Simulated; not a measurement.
# N2BaIn9, PBE: a self-consistent calculation at fixed positions

Program: an electronic-structure code (development build), plane waves with its own PAW datasets. The cell is a known structure type with other elements put in, then strained and with its atoms displaced. It was generated, and needn't be a real material.

## Input

Lengths are in Å, energies in eV and positions fractional. Keys for the starting density, mixing and convergence are left out.

```yaml
crystal:
  lattice:
    - [4.244605, 7.363161, -0.021388]
    - [-4.264911, 7.374885, -0.064251]
    - [0.020668, -0.023841, 4.107464]
  atoms:
    - { symbol: "N", position: [0.658604, 0.658144, 0.000253] }
    - { symbol: "N", position: [0.349544, 0.325651, 0.004496] }
    - { symbol: Ba, position: [0.008767, 0.970818, 0.980095] }
    - { symbol: In, position: [0.422839, 0.776137, 0.515926] }
    - { symbol: In, position: [0.193165, 0.206705, 0.4949] }
    - { symbol: In, position: [0.792716, 0.43561, 0.497421] }
    - { symbol: In, position: [0.578438, 0.206803, 0.506504] }
    - { symbol: In, position: [0.774564, 0.798012, 0.486299] }
    - { symbol: In, position: [0.205463, 0.583445, 0.47508] }
    - { symbol: In, position: [0.997049, 0.502042, 0.995682] }
    - { symbol: In, position: [0.506129, 0.497382, 0.012076] }
    - { symbol: In, position: [0.500161, 0.008015, 0.998883] }
kpoints:
  mp_grid: { grid: [3, 3, 5], shift: [0.5, 0.5, 0.0] }
magnetization:
  spin_polarized: false
scf:
  occupations: { method: fermi_dirac }
  lower_state_search: "off"
hamiltonian:
  pseudopotentials: { kind: paw }
  xc: pbe
basis:
  ecutwfc: 420
```

## Result

- Free energy: -57091.9121 eV per cell, -4757.6593 eV per atom (its zero depends on the PAW datasets)
- Energy extrapolated to zero smearing: -57091.7614 eV per cell
- Valence electrons: 137
- k-points at the start of the run: 23
- Spin: not polarised

Electrons near each atom are the smooth valence density's integral over a sphere (radii in Å: N 1.02, Ba 1.40, In 1.40). The spheres may overlap, only waves up to 11 Å⁻¹ are summed, and the values aren't ionic charges.

| Atom | Electrons |
|---|---|
| N 1 | 4.57 |
| N 2 | 4.53 |
| Ba 3 | 7.38 |
| In 4 | 11.53 |
| In 5 | 11.49 |
| In 6 | 11.55 |
| In 7 | 11.51 |
| In 8 | 11.54 |
| In 9 | 11.52 |
| In 10 | 11.56 |
| In 11 | 11.58 |
| In 12 | 11.57 |

Long-wave Fourier components of the smooth valence density, as its integral over the cell times exp(-iG·r), in electrons:

| h k l | d, Å | Re | Im |
|---|---|---|---|
| 0 1 0 | 7.378 | -17.7 | 2.05 |
| 1 1 0 | 7.369 | -17.0 | -0.44 |
| 1 0 0 | 7.361 | -17.3 | 1.07 |
| 1 2 0 | 4.259 | -2.88 | 5.58 |
| 1 -1 0 | 4.255 | -2.47 | -1.13 |
| 2 1 0 | 4.250 | -3.68 | -3.86 |
| 0 0 1 | 4.107 | -14.7 | -1.25 |
| 0 2 0 | 3.689 | 6.67 | -2.07 |
| 2 2 0 | 3.684 | 2.76 | 1.44 |
| 2 0 0 | 3.680 | 7.91 | -4.13 |
| 0 1 -1 | 3.611 | -1.71 | -3.12 |
| 1 1 -1 | 3.605 | -2.53 | 1.48 |
| 1 0 1 | 3.591 | -2.76 | -0.51 |
| 1 0 -1 | 3.582 | -1.82 | -0.03 |

This state isn't known to be the ground state.
